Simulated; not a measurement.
# FO5CoReSr2, PBE +U: a self-consistent calculation at fixed positions

Program: an electronic-structure code (development build), plane waves with its own PAW datasets. The cell is a crystal's, with a point defect. It was generated, and needn't be a real material.

## Input

Lengths are in Å, energies in eV and positions fractional. Keys for the starting density, mixing and convergence are left out.

```yaml
crystal:
  lattice:
    - [0.011195, 5.455415, -0.018696]
    - [5.54167, 0.011195, -0.041366]
    - [2.805996, 2.746667, -3.985894]
  atoms:
    - { symbol: F, position: [0.210801, 0.287475, 0.988106] }
    - { symbol: O, position: [0.27546, 0.786499, 0.004993] }
    - { symbol: O, position: [0.736892, 0.706765, 0.049776] }
    - { symbol: O, position: [0.70477, 0.242586, 0.99704] }
    - { symbol: Co, position: [0.957521, 0.993522, 0.01405] }
    - { symbol: Re, position: [0.500664, 0.482703, 0.010744] }
    - { symbol: Sr, position: [0.727551, 0.2365, 0.539732] }
    - { symbol: Sr, position: [0.222143, 0.800666, 0.499252] }
    - { symbol: O, position: [0.239784, 0.262531, 0.482505] }
    - { symbol: O, position: [0.733825, 0.740679, 0.504033] }
kpoints:
  mp_grid: { grid: [4, 4, 5], shift: [0.5, 0.0, 0.0] }
magnetization:
  spin_polarized: true
scf:
  occupations: { method: fermi_dirac }
hamiltonian:
  pseudopotentials: { kind: paw }
  xc: pbe
  hubbard: { projectors: atomic, sites: [{ species: Re, l: d, u_eff: 1.74 }] }
basis:
  ecutwfc: 420
```

## Result

- Free energy: -26730.5701 eV per cell, -2673.0570 eV per atom (its zero depends on the PAW datasets)
- Energy extrapolated to zero smearing: -26730.5145 eV per cell
- Valence electrons: 89
- k-points at the start of the run: 40
- Spin: collinear
- Total spin moment of the cell: about -1.0 μB

Electrons near each atom are the smooth valence density's integral over a sphere (radii in Å: F 0.96, O 0.95, Co 1.39, Re 1.40, Sr 1.40). The spheres may overlap, only waves up to 11 Å⁻¹ are summed, and the values aren't ionic charges. The spin moments are the program's own, from other spheres that don't overlap.

| Atom | Electrons | Spin moment, μB |
|---|---|---|
| F 1 | 6.79 | 0.00 |
| O 2 | 5.69 | -0.04 |
| O 3 | 5.76 | 0.01 |
| O 4 | 5.91 | 0.01 |
| Co 5 | 17.23 | -2.15 |
| Re 6 | 14.88 | 0.52 |
| Sr 7 | 8.09 | 0.01 |
| Sr 8 | 8.09 | 0.01 |
| O 9 | 5.78 | 0.03 |
| O 10 | 5.73 | 0.00 |

Eigenvalues of the Hubbard occupation matrices (spin up; spin down):

- Re 6 5d: 0.59 0.66 0.71 0.88 0.95; 0.51 0.52 0.56 0.61 0.66

Long-wave Fourier components of the smooth valence density, as its integral over the cell times exp(-iG·r), in electrons:

| h k l | d, Å | Re | Im |
|---|---|---|---|
| 0 1 1 | 4.571 | 3.50 | -1.75 |
| 0 1 0 | 4.507 | 4.12 | -1.78 |
| 1 0 1 | 4.505 | 1.45 | 2.28 |
| 1 0 0 | 4.477 | 1.78 | 2.98 |
| 0 0 1 | 3.955 | 23.0 | -2.06 |
| 1 1 1 | 3.895 | 20.2 | 4.48 |
| 1 -1 0 | 3.880 | 22.7 | -0.01 |
| 1 1 2 | 2.797 | 17.8 | -1.76 |
| 1 -1 -1 | 2.778 | 18.6 | 7.41 |
| 0 2 1 | 2.771 | 18.5 | 0.98 |
| 1 -1 1 | 2.762 | 18.2 | -0.17 |
| 1 1 0 | 2.754 | 17.2 | 2.30 |
| 2 0 1 | 2.728 | 18.2 | 4.86 |
| 0 1 2 | 2.395 | 7.14 | -2.52 |

This state isn't known to be the ground state.
